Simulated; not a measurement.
# Sb4As2S4, a composed functional: a self-consistent calculation at fixed positions

Program: an electronic-structure code (development build), plane waves with its own PAW datasets. The cell is strained, with displaced atoms. It was generated, and needn't be a real material.

## Input

Lengths are in Å, energies in eV and positions fractional. Keys for the starting density, mixing and convergence are left out.

```yaml
crystal:
  lattice:
    - [-0.004887, 4.13083, -0.050704]
    - [5.369829, -2.07205, -0.055976]
    - [0.121389, 2.210152, -11.202204]
  atoms:
    - { symbol: Sb, position: [0.916673, 0.679877, 0.84459] }
    - { symbol: Sb, position: [0.09934, 0.285517, 0.165705] }
    - { symbol: Sb, position: [0.793406, 0.240596, 0.630128] }
    - { symbol: Sb, position: [0.143565, 0.823921, 0.417666] }
    - { symbol: As, position: [0.446367, 0.721533, 0.991199] }
    - { symbol: As, position: [0.523018, 0.140571, 0.011812] }
    - { symbol: S, position: [0.244657, 0.178077, 0.77826] }
    - { symbol: S, position: [0.791032, 0.790426, 0.240287] }
    - { symbol: S, position: [0.590475, 0.744684, 0.568769] }
    - { symbol: S, position: [0.421756, 0.276593, 0.421907] }
kpoints:
  mp_grid: { grid: [5, 4, 2], shift: [0.5, 0.0, 0.0] }
magnetization:
  spin_polarized: false
scf:
  occupations: { method: fermi_dirac }
  lower_state_search: "off"
hamiltonian:
  pseudopotentials: { kind: paw }
  xc: { exchange: { rpw86: 0.2, pbe: 0.8 }, correlation: lda }
basis:
  ecutwfc: 420
```

## Result

- Free energy: -39695.4397 eV per cell, -3969.5440 eV per atom (its zero depends on the PAW datasets)
- Energy extrapolated to zero smearing: -39695.4149 eV per cell
- Valence electrons: 114
- k-points at the start of the run: 22
- Spin: not polarised

Electrons near each atom are the smooth valence density's integral over a sphere (radii in Å: Sb 1.40, As 1.40, S 1.32). The spheres may overlap, only waves up to 11 Å⁻¹ are summed, and the values aren't ionic charges.

| Atom | Electrons |
|---|---|
| Sb 1 | 13.10 |
| Sb 2 | 12.95 |
| Sb 3 | 12.89 |
| Sb 4 | 13.03 |
| As 5 | 14.26 |
| As 6 | 14.11 |
| S 7 | 5.32 |
| S 8 | 5.23 |
| S 9 | 5.32 |
| S 10 | 5.29 |

Long-wave Fourier components of the smooth valence density, as its integral over the cell times exp(-iG·r), in electrons:

| h k l | d, Å | Re | Im |
|---|---|---|---|
| 0 0 1 | 11.171 | 13.1 | 2.14 |
| 0 0 2 | 5.585 | 17.3 | -0.06 |
| 0 1 0 | 5.366 | 6.39 | 1.00 |
| 0 1 1 | 4.887 | -4.40 | -2.63 |
| 0 1 -1 | 4.788 | -0.12 | 4.77 |
| 0 1 2 | 3.921 | -24.0 | 9.24 |
| 0 1 -2 | 3.820 | 38.7 | 9.18 |
| 1 0 1 | 3.816 | -29.7 | -3.99 |
| 1 -1 1 | 3.811 | 7.21 | 0.24 |
| 1 -1 0 | 3.793 | -8.45 | -4.53 |
| 1 0 0 | 3.774 | -0.59 | -1.05 |
| 0 0 3 | 3.724 | 5.87 | -2.08 |
| 1 0 2 | 3.467 | -18.2 | -1.84 |
| 1 -1 2 | 3.446 | 12.9 | 4.45 |

This state isn't known to be the ground state.
